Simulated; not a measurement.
# Co2Yb2O8, a composed functional: a self-consistent calculation at fixed positions

Program: an electronic-structure code (development build), plane waves with its own PAW datasets. The cell is a known structure type with other elements put in, at an estimated volume. It was generated, and needn't be a real material.

## Input

Lengths are in Å, energies in eV and positions fractional. Keys for the starting density, mixing and convergence are left out.

```yaml
crystal:
  lattice:
    - [-3.272833, 3.502037, 3.272833]
    - [3.272833, -3.502037, 3.272833]
    - [3.272833, 3.502037, -3.272833]
  atoms:
    - { symbol: Co, position: [0.5, 0.5, 0.0] }
    - { symbol: Co, position: [0.0, 0.5, 0.5] }
    - { symbol: Yb, position: [0.275, 0.025, 0.25] }
    - { symbol: Yb, position: [0.725, 0.975, 0.75] }
    - { symbol: O, position: [0.283, 0.329, 0.546] }
    - { symbol: O, position: [0.283, 0.737, 0.954] }
    - { symbol: O, position: [0.717, 0.263, 0.046] }
    - { symbol: O, position: [0.717, 0.671, 0.454] }
    - { symbol: O, position: [0.185, 0.201, 0.984] }
    - { symbol: O, position: [0.717, 0.201, 0.516] }
    - { symbol: O, position: [0.815, 0.799, 0.016] }
    - { symbol: O, position: [0.283, 0.799, 0.484] }
kpoints:
  mp_grid: { grid: [4, 4, 4], shift: [0.0, 0.0, 0.0] }
magnetization:
  spin_polarized: false
scf:
  occupations: { method: fermi_dirac }
  lower_state_search: standard
hamiltonian:
  pseudopotentials: { kind: paw }
  xc: { exchange: r2scan, correlation: pbesol }
basis:
  ecutwfc: 500
```

## Result

- Free energy: -42459.3345 eV per cell, -3538.2779 eV per atom (its zero depends on the PAW datasets)
- Energy extrapolated to zero smearing: -42459.0218 eV per cell
- Valence electrons: 130
- k-points at the start of the run: 18
- Spin: not polarised

Electrons near each atom are the smooth valence density's integral over a sphere (radii in Å: Co 1.39, Yb 1.40, O 0.95). The spheres may overlap, only waves up to 11 Å⁻¹ are summed, and the values aren't ionic charges.

| Atom | Electrons |
|---|---|
| Co 1 | 16.32 |
| Co 2 | 16.32 |
| Yb 3 | 22.64 |
| Yb 4 | 22.64 |
| O 5 | 5.60 |
| O 6 | 5.60 |
| O 7 | 5.60 |
| O 8 | 5.60 |
| O 9 | 5.61 |
| O 10 | 5.61 |
| O 11 | 5.61 |
| O 12 | 5.61 |

Long-wave Fourier components of the smooth valence density, as its integral over the cell times exp(-iG·r), in electrons:

| h k l | d, Å | Re | Im |
|---|---|---|---|
| 0 1 -1 | 4.782 | 8.57 | 0.00 |
| 1 0 0 | 4.782 | -8.57 | 0.00 |
| 0 1 0 | 4.628 | 10.6 | 0.00 |
| 1 0 -1 | 4.628 | 10.6 | 0.00 |
| 1 -1 1 | 3.502 | -9.24 | 0.00 |
| 1 1 -1 | 3.273 | 59.7 | 0.00 |
| 1 -1 -1 | 3.273 | 62.8 | 0.00 |
| 0 1 -2 | 2.793 | -44.8 | 0.00 |
| 1 0 1 | 2.793 | -44.8 | 0.00 |
| 1 -2 1 | 2.793 | -44.8 | 0.00 |
| 2 -1 0 | 2.793 | -44.8 | 0.00 |
| 0 1 1 | 2.701 | -0.30 | 0.00 |
| 0 2 -1 | 2.701 | 6.62 | 0.00 |
| 1 0 -2 | 2.701 | 0.30 | 0.00 |

This state isn't known to be the ground state.
